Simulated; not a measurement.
# Zr10Os10, PBE: a self-consistent calculation at fixed positions

Program: an electronic-structure code (development build), plane waves with its own PAW datasets. The cell is a slab in vacuum. It was generated, and needn't be a real material.

## Input

Lengths are in Å, energies in eV and positions fractional. Keys for the starting density, mixing and convergence are left out.

```yaml
crystal:
  lattice:
    - [3.321321, 0.0, 0.0]
    - [0.008641, 3.31191, 0.0]
    - [0.0, 0.0, 43.503169]
  atoms:
    - { symbol: Zr, position: [0.499234, 0.439535, 0.019084] }
    - { symbol: Zr, position: [0.475155, 0.485369, 0.092316] }
    - { symbol: Zr, position: [0.453968, 0.569532, 0.173445] }
    - { symbol: Zr, position: [0.447386, 0.522989, 0.246563] }
    - { symbol: Zr, position: [0.546093, 0.443926, 0.321432] }
    - { symbol: Zr, position: [0.535359, 0.46754, 0.397339] }
    - { symbol: Zr, position: [0.478202, 0.466477, 0.472435] }
    - { symbol: Zr, position: [0.477526, 0.457443, 0.551806] }
    - { symbol: Zr, position: [0.508637, 0.504945, 0.625226] }
    - { symbol: Zr, position: [0.500419, 0.474507, 0.704613] }
    - { symbol: Os, position: [0.003674, 0.970741, 0.057572] }
    - { symbol: Os, position: [0.028056, 0.993775, 0.132847] }
    - { symbol: Os, position: [0.922592, 0.944973, 0.206434] }
    - { symbol: Os, position: [0.991946, 0.977437, 0.283578] }
    - { symbol: Os, position: [0.030359, 0.01836, 0.360372] }
    - { symbol: Os, position: [0.997807, 0.976756, 0.439127] }
    - { symbol: Os, position: [0.009957, 0.944453, 0.509236] }
    - { symbol: Os, position: [0.017648, 0.029698, 0.586405] }
    - { symbol: Os, position: [0.998853, 0.990487, 0.672115] }
    - { symbol: Os, position: [0.947368, 0.94234, 0.744863] }
kpoints:
  mp_grid: { grid: [5, 5, 1], shift: [0.5, 0.0, 0.0] }
magnetization:
  spin_polarized: false
scf:
  occupations: { method: fermi_dirac }
  lower_state_search: "off"
hamiltonian:
  pseudopotentials: { kind: paw }
  xc: pbe
basis:
  ecutwfc: 420
```

## Result

- Free energy: -155686.7810 eV per cell, -7784.3390 eV per atom (its zero depends on the PAW datasets)
- Energy extrapolated to zero smearing: -155686.5834 eV per cell
- Valence electrons: 280
- k-points at the start of the run: 13
- Spin: not polarised

Electrons near each atom are the smooth valence density's integral over a sphere (radii in Å: Zr 1.40, Os 1.40). The spheres may overlap, only waves up to 11 Å⁻¹ are summed, and the values aren't ionic charges.

| Atom | Electrons |
|---|---|
| Zr 1 | 9.99 |
| Zr 2 | 10.21 |
| Zr 3 | 10.42 |
| Zr 4 | 10.21 |
| Zr 5 | 10.20 |
| Zr 6 | 10.14 |
| Zr 7 | 10.32 |
| Zr 8 | 10.22 |
| Zr 9 | 10.01 |
| Zr 10 | 10.25 |
| Os 11 | 14.86 |
| Os 12 | 14.73 |
| Os 13 | 15.00 |
| Os 14 | 14.86 |
| Os 15 | 14.83 |
| Os 16 | 14.87 |
| Os 17 | 14.76 |
| Os 18 | 14.90 |
| Os 19 | 14.78 |
| Os 20 | 14.45 |

Long-wave Fourier components of the smooth valence density, as its integral over the cell times exp(-iG·r), in electrons:

| h k l | d, Å | Re | Im |
|---|---|---|---|
| 0 0 1 | 43.503 | -58.0 | -54.2 |
| 0 0 2 | 21.752 | -6.59 | -56.0 |
| 0 0 3 | 14.501 | 14.8 | -26.9 |
| 0 0 4 | 10.876 | 8.70 | -0.46 |
| 0 0 5 | 8.701 | -12.9 | -5.66 |
| 0 0 6 | 7.250 | -7.73 | -19.6 |
| 0 0 7 | 6.215 | 6.22 | -17.1 |
| 0 0 8 | 5.438 | -3.64 | 4.07 |
| 0 0 9 | 4.834 | -6.15 | -7.44 |
| 0 0 10 | 4.350 | -4.11 | 4.97 |
| 0 0 11 | 3.955 | -3.71 | -13.4 |
| 0 0 12 | 3.625 | 2.16 | -12.7 |
| 0 0 13 | 3.346 | -10.5 | 31.3 |
| 1 0 0 | 3.321 | 33.3 | -0.30 |

This state isn't known to be the ground state.
